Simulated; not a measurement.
# PrO3Co, a composed functional: a self-consistent calculation at fixed positions

Program: an electronic-structure code (development build), plane waves with its own PAW datasets. The cell is a crystal's, with a point defect. It was generated, and needn't be a real material.

## Input

Lengths are in Å, energies in eV and positions fractional. Keys for the starting density, mixing and convergence are left out.

```yaml
crystal:
  lattice:
    - [3.794375, 0.018038, 0.000249]
    - [0.018038, 3.820122, 0.000611]
    - [0.000249, 0.000611, 3.799984]
  atoms:
    - { symbol: Pr, position: [0.024809, 0.998924, 0.986138], spin: 2.0 }
    - { symbol: O, position: [0.513157, 0.528463, 0.015881] }
    - { symbol: O, position: [0.009023, 0.530524, 0.513349] }
    - { symbol: Co, position: [0.578195, 0.026848, 0.506924], spin: -3.0 }
    - { symbol: O, position: [0.453747, 0.493649, 0.497693] }
kpoints:
  mp_grid: { grid: [5, 5, 5], shift: [0.5, 0.0, 0.5] }
magnetization:
  spin_polarized: true
scf:
  occupations: { method: fermi_dirac, width: 0.1103 }
hamiltonian:
  pseudopotentials: { kind: paw }
  xc: { exchange: r2scan, correlation: pbe }
basis:
  ecutwfc: 500
```

## Result

- Free energy: -13779.0830 eV per cell, -2755.8166 eV per atom (its zero depends on the PAW datasets)
- Energy extrapolated to zero smearing: -13779.0269 eV per cell
- Valence electrons: 48
- k-points at the start of the run: 63
- Spin: collinear
- Total spin moment of the cell: about 0.7 μB

Electrons near each atom are the smooth valence density's integral over a sphere (radii in Å: Pr 1.40, O 0.95, Co 1.39). The spheres may overlap, only waves up to 11 Å⁻¹ are summed, and the values aren't ionic charges. The spin moments are the program's own, from other spheres that don't overlap.

| Atom | Electrons | Spin moment, μB |
|---|---|---|
| Pr 1 | 10.58 | 2.04 |
| O 2 | 5.56 | -0.12 |
| O 3 | 5.57 | -0.04 |
| Co 4 | 17.06 | -1.24 |
| O 5 | 5.59 | -0.06 |

Long-wave Fourier components of the smooth valence density, as the integral over the cell of the density times exp(-iG·r), in electrons:

| h k l | d, Å | Re | Im |
|---|---|---|---|
| 0 1 0 | 3.820 | 6.55 | -0.64 |
| 0 0 1 | 3.800 | -11.2 | 1.14 |
| 1 0 0 | 3.794 | -9.61 | 4.23 |
| 1 1 0 | 2.705 | -0.93 | 7.91 |
| 0 1 1 | 2.695 | -3.00 | 3.25 |
| 0 1 -1 | 2.694 | -3.19 | 1.12 |
| 1 0 1 | 2.685 | 10.6 | -3.90 |
| 1 0 -1 | 2.685 | 10.9 | -5.38 |
| 1 -1 0 | 2.679 | -2.84 | 3.83 |
| 1 1 1 | 2.204 | 14.4 | -10.4 |
| 1 1 -1 | 2.203 | 15.1 | -8.91 |
| 1 -1 -1 | 2.190 | 16.4 | -2.96 |
| 1 -1 1 | 2.190 | 16.4 | -4.59 |
| 0 2 0 | 1.910 | 18.9 | -4.89 |

A later search on this cell and these settings reached a state 2.4 meV per atom lower, so the state above isn't the ground state. An open f shell has many self-consistent states, and a run often ends in a higher one.
